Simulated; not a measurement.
# Co2O2, LDA: a self-consistent calculation at fixed positions

Program: an electronic-structure code (development build), plane waves with its own PAW datasets. The cell is a known structure type with other elements put in, at an estimated volume. It was generated, and needn't be a real material.

## Input

Lengths are in Å, energies in eV and positions fractional. Keys for the starting density, mixing and convergence are left out.

```yaml
crystal:
  lattice:
    - [0.0, 3.940236, 3.940236]
    - [1.970118, 0.0, 1.970118]
    - [1.970118, 1.970118, 0.0]
  atoms:
    - { symbol: Co, position: [0.0, 0.0, 0.0], spin: 2.61, spin_axis: [0.0, 0.0, 1.0] }
    - { symbol: O, position: [0.25, 0.5, 0.5] }
    - { symbol: Co, position: [0.5, 0.0, 0.0], spin: 2.61, spin_axis: [0.86603, 0.0, 0.5] }
    - { symbol: O, position: [0.75, 0.5, 0.5] }
kpoints:
  mp_grid: { grid: [4, 8, 8], shift: [0.0, 0.0, 0.0] }
magnetization:
  noncollinear: true
  spin_orbit: false
scf:
  occupations: { method: fermi_dirac, width: 0.0867 }
hamiltonian:
  pseudopotentials: { kind: paw }
  xc: lda
basis:
  ecutwfc: 420
```

## Result

The moments were held by a constraint that the input above leaves out: spin_locking {"lock_directions": true}.

- Free energy: -11232.7646 eV per cell, -2808.1912 eV per atom (its zero depends on the PAW datasets)
- Energy extrapolated to zero smearing: -11232.6840 eV per cell
- Valence electrons: 46
- k-points at the start of the run: 256 (the crystal's symmetry wasn't imposed)
- Spin: spinor wavefunctions
- Total spin moment of the cell: about (1.6, 0.0, 2.8) μB

Electrons near each atom are the smooth valence density's integral over a sphere (radii in Å: Co 1.39, O 0.95). The spheres may overlap, only waves up to 11 Å⁻¹ are summed, and the values aren't ionic charges. The spin moments are the program's own, under a smooth weight round each atom that overlaps its neighbours', so an atom can show some of a neighbour's spin and they needn't add up to the total.

| Atom | Electrons | Spin moment (x, y, z), μB |
|---|---|---|
| Co 1 | 17.63 | 0.03, 0.00, 1.65 |
| O 2 | 5.81 | 0.23, 0.00, 0.40 |
| Co 3 | 17.63 | 1.41, 0.00, 0.85 |
| O 4 | 5.81 | 0.23, 0.00, 0.40 |

Long-wave Fourier components of the smooth valence density, as its integral over the cell times exp(-iG·r), in electrons:

| h k l | d, Å | Re | Im |
|---|---|---|---|
| 0 1 0 | 2.275 | 14.3 | 0.00 |
| 2 0 0 | 2.275 | 14.3 | 0.00 |
| 2 1 1 | 2.275 | 14.3 | 0.00 |
| 0 0 1 | 2.275 | 14.3 | 0.00 |
| 2 1 0 | 1.970 | 24.8 | 0.00 |
| 0 1 1 | 1.970 | 24.8 | 0.00 |
| 2 0 1 | 1.970 | 24.8 | 0.00 |
| 2 -1 0 | 1.393 | 15.9 | 0.00 |
| 0 1 -1 | 1.393 | 15.9 | 0.00 |
| 2 0 -1 | 1.393 | 15.9 | 0.00 |
| 2 2 1 | 1.393 | 15.9 | 0.00 |
| 4 1 1 | 1.393 | 15.9 | 0.00 |
| 2 1 2 | 1.393 | 15.9 | 0.00 |
| 0 2 1 | 1.188 | 8.06 | 0.00 |
